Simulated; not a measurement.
# Cl24Ti8Br, RPBE: a self-consistent calculation at fixed positions

Program: an electronic-structure code (development build), plane waves with its own PAW datasets. The cell is a crystal's, with a point defect. It was generated, and needn't be a real material.

## Input

Lengths are in Å, energies in eV and positions fractional. Keys for the starting density, mixing and convergence are left out.

```yaml
crystal:
  lattice:
    - [9.126553, 5.192407, 0.205262]
    - [3.182064, -5.433153, -0.078615]
    - [-0.064198, -0.245474, -11.769]
  atoms:
    - { symbol: Cl, position: [0.097113, 0.443633, 0.631441] }
    - { symbol: Cl, position: [0.582924, 0.924549, 0.627106] }
    - { symbol: Cl, position: [0.242126, 0.583144, 0.882403] }
    - { symbol: Cl, position: [0.737277, 0.078962, 0.866689] }
    - { symbol: Cl, position: [0.394478, 0.059588, 0.361834] }
    - { symbol: Cl, position: [0.918456, 0.577177, 0.369193] }
    - { symbol: Cl, position: [0.258295, 0.918926, 0.12133] }
    - { symbol: Cl, position: [0.7692, 0.407222, 0.141494] }
    - { symbol: Cl, position: [0.099977, 0.118514, 0.85886] }
    - { symbol: Cl, position: [0.586175, 0.60151, 0.855719] }
    - { symbol: Cl, position: [0.415144, 0.415764, 0.636745] }
    - { symbol: Cl, position: [0.913274, 0.913881, 0.647463] }
    - { symbol: Cl, position: [0.422744, 0.381766, 0.133064] }
    - { symbol: Cl, position: [0.903052, 0.89954, 0.129227] }
    - { symbol: Cl, position: [0.093471, 0.094872, 0.353765] }
    - { symbol: Cl, position: [0.598819, 0.60817, 0.366161] }
    - { symbol: Cl, position: [0.246342, 0.946494, 0.630535] }
    - { symbol: Cl, position: [0.748644, 0.429414, 0.614711] }
    - { symbol: Cl, position: [0.401495, 0.109016, 0.872107] }
    - { symbol: Cl, position: [0.911001, 0.604253, 0.872251] }
    - { symbol: Cl, position: [0.260337, 0.56406, 0.37198] }
    - { symbol: Cl, position: [0.762237, 0.061653, 0.356519] }
    - { symbol: Cl, position: [0.080196, 0.370276, 0.149538] }
    - { symbol: Cl, position: [0.585162, 0.868622, 0.133687] }
    - { symbol: Ti, position: [0.250703, 0.291305, 0.754256] }
    - { symbol: Ti, position: [0.740871, 0.774638, 0.760008] }
    - { symbol: Ti, position: [0.268666, 0.235009, 0.256763] }
    - { symbol: Ti, position: [0.749787, 0.711231, 0.257009] }
    - { symbol: Ti, position: [0.085116, 0.74214, 0.743898] }
    - { symbol: Ti, position: [0.588994, 0.265287, 0.759477] }
    - { symbol: Ti, position: [0.427301, 0.732746, 0.256615] }
    - { symbol: Ti, position: [0.910536, 0.23072, 0.255981] }
    - { symbol: Br, position: [0.592547, 0.322359, 0.03765] }
kpoints:
  mp_grid: { grid: [2, 3, 2], shift: [0.5, 0.0, 0.5] }
magnetization:
  spin_polarized: false
scf:
  occupations: { method: fermi_dirac }
  lower_state_search: "off"
hamiltonian:
  pseudopotentials: { kind: paw }
  xc: rpbe
basis:
  ecutwfc: 420
```

## Result

- Free energy: -48861.1455 eV per cell, -1480.6408 eV per atom (its zero depends on the PAW datasets)
- Energy extrapolated to zero smearing: -48860.5719 eV per cell
- Valence electrons: 271
- k-points at the start of the run: 6
- Spin: not polarised

Electrons near each atom are the smooth valence density's integral over a sphere (radii in Å: Cl 1.28, Ti 1.40, Br 1.40). The spheres may overlap, only waves up to 11 Å⁻¹ are summed, and the values aren't ionic charges.

| Atom | Electrons |
|---|---|
| Cl 1 | 6.31 |
| Cl 2 | 6.22 |
| Cl 3 | 6.25 |
| Cl 4 | 6.35 |
| Cl 5 | 6.41 |
| Cl 6 | 6.26 |
| Cl 7 | 6.20 |
| Cl 8 | 6.47 |
| Cl 9 | 6.26 |
| Cl 10 | 6.34 |
| Cl 11 | 6.27 |
| Cl 12 | 6.29 |
| Cl 13 | 6.41 |
| Cl 14 | 6.22 |
| Cl 15 | 6.32 |
| Cl 16 | 6.39 |
| Cl 17 | 6.21 |
| Cl 18 | 6.18 |
| Cl 19 | 6.27 |
| Cl 20 | 6.24 |
| Cl 21 | 6.23 |
| Cl 22 | 6.31 |
| Cl 23 | 6.29 |
| Cl 24 | 6.30 |
| Ti 25 | 11.05 |
| Ti 26 | 10.97 |
| Ti 27 | 11.21 |
| Ti 28 | 11.16 |
| Ti 29 | 10.79 |
| Ti 30 | 10.78 |
| Ti 31 | 10.85 |
| Ti 32 | 11.11 |
| Br 33 | 6.40 |

Long-wave Fourier components of the smooth valence density, as the integral over the cell of the density times exp(-iG·r), in electrons:

| h k l | d, Å | Re | Im |
|---|---|---|---|
| 0 0 1 | 11.760 | 6.01 | -2.90 |
| 1 0 0 | 10.495 | -7.43 | 3.74 |
| 1 0 -1 | 7.970 | -8.83 | 2.66 |
| 1 0 1 | 7.698 | -2.89 | 4.89 |
| 0 1 0 | 6.294 | -5.61 | -5.11 |
| 0 0 2 | 5.880 | -91.0 | 2.83 |
| 0 1 1 | 5.615 | -2.46 | -7.35 |
| 0 1 -1 | 5.485 | 1.65 | -5.14 |
| 1 1 0 | 5.430 | -21.0 | 0.94 |
| 1 -1 0 | 5.366 | 26.3 | -3.24 |
| 2 0 0 | 5.247 | -24.3 | -2.84 |
| 1 0 -2 | 5.208 | -4.73 | -0.66 |
| 1 0 2 | 5.055 | -2.44 | 1.06 |
| 1 -1 -1 | 4.961 | -25.8 | -3.90 |

This state isn't known to be the ground state.
